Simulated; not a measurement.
# Ag10Eu2, r2SCAN +U: a self-consistent calculation at fixed positions

Program: an electronic-structure code (development build), plane waves with its own PAW datasets. The cell is a known structure type with other elements put in, at an estimated volume. It was generated, and needn't be a real material.

## Input

Lengths are in Å, energies in eV and positions fractional. Keys for the starting density, mixing and convergence are left out.

```yaml
crystal:
  lattice:
    - [0.0, 9.88798638, 0.0]
    - [-2.85441862, 4.94399319, 4.64654036]
    - [2.85441862, 4.94399319, 4.64654036]
  atoms:
    - { symbol: Ag, position: [0.33335, 5.0e-05, 0.99995] }
    - { symbol: Ag, position: [0.83335, 0.50005, 0.49995] }
    - { symbol: Ag, position: [0.16665, 0.50005, 0.49995] }
    - { symbol: Ag, position: [0.66665, 5.0e-05, 0.99995] }
    - { symbol: Ag, position: [0.25, 0.25, 0.25] }
    - { symbol: Ag, position: [0.75, 0.75, 0.75] }
    - { symbol: Ag, position: [0.0, 0.0, 0.5] }
    - { symbol: Ag, position: [0.5, 0.5, 0.0] }
    - { symbol: Ag, position: [0.0, 0.5, 0.0] }
    - { symbol: Ag, position: [0.5, 0.0, 0.5] }
    - { symbol: Eu, position: [0.0, 0.0, 0.0] }
    - { symbol: Eu, position: [0.5, 0.5, 0.5] }
kpoints:
  mp_grid: { grid: [3, 4, 4], shift: [0.5, 0.5, 0.5] }
magnetization:
  spin_polarized: true
scf:
  occupations: { method: fermi_dirac }
hamiltonian:
  pseudopotentials: { kind: paw }
  xc: r2scan
  hubbard:
    projectors: all-electron-ortho-atomic
    sites: [{ species: Eu, l: f, u_eff: 5.81 }]
basis:
  ecutwfc: 500
```

## Result

- Free energy: -93601.6457 eV per cell, -7800.1371 eV per atom (its zero depends on the PAW datasets)
- Energy extrapolated to zero smearing: -93601.5681 eV per cell
- Valence electrons: 224
- k-points at the start of the run: 16
- Spin: collinear

Electrons near each atom are the smooth valence density's integral over a sphere (radii in Å: Ag 1.40, Eu 1.40). The spheres may overlap, only waves up to 11 Å⁻¹ are summed, and the values aren't ionic charges. The spin moments are the program's own, from other spheres that don't overlap.

| Atom | Electrons | Spin moment, μB |
|---|---|---|
| Ag 1 | 18.11 | 0.00 |
| Ag 2 | 18.11 | 0.00 |
| Ag 3 | 18.11 | 0.00 |
| Ag 4 | 18.11 | 0.00 |
| Ag 5 | 18.11 | 0.01 |
| Ag 6 | 18.11 | 0.01 |
| Ag 7 | 18.11 | 0.01 |
| Ag 8 | 18.11 | 0.01 |
| Ag 9 | 18.11 | 0.01 |
| Ag 10 | 18.11 | 0.01 |
| Eu 11 | 14.79 | 7.00 |
| Eu 12 | 14.79 | 7.00 |

Long-wave Fourier components of the smooth valence density, as its integral over the cell times exp(-iG·r), in electrons:

| h k l | d, Å | Re | Im |
|---|---|---|---|
| 1 0 1 | 4.944 | -38.2 | -0.01 |
| 1 1 0 | 4.944 | -38.2 | 0.01 |
| 2 1 1 | 4.944 | -38.2 | 0.00 |
| 0 1 1 | 4.646 | -5.78 | 0.00 |
| 1 0 -1 | 3.386 | 21.5 | 0.01 |
| 1 1 2 | 3.386 | 21.5 | -0.01 |
| 1 2 1 | 3.386 | 21.5 | 0.01 |
| 1 -1 0 | 3.386 | 21.5 | -0.01 |
| 2 0 0 | 3.386 | 21.5 | 0.00 |
| 2 2 2 | 3.386 | 21.5 | 0.00 |
| 0 1 -1 | 2.854 | 43.0 | -0.03 |
| 3 1 2 | 2.854 | 43.0 | 0.02 |
| 3 2 1 | 2.854 | 43.0 | -0.02 |
| 2 0 2 | 2.472 | 59.1 | -0.01 |

This state isn't known to be the ground state.
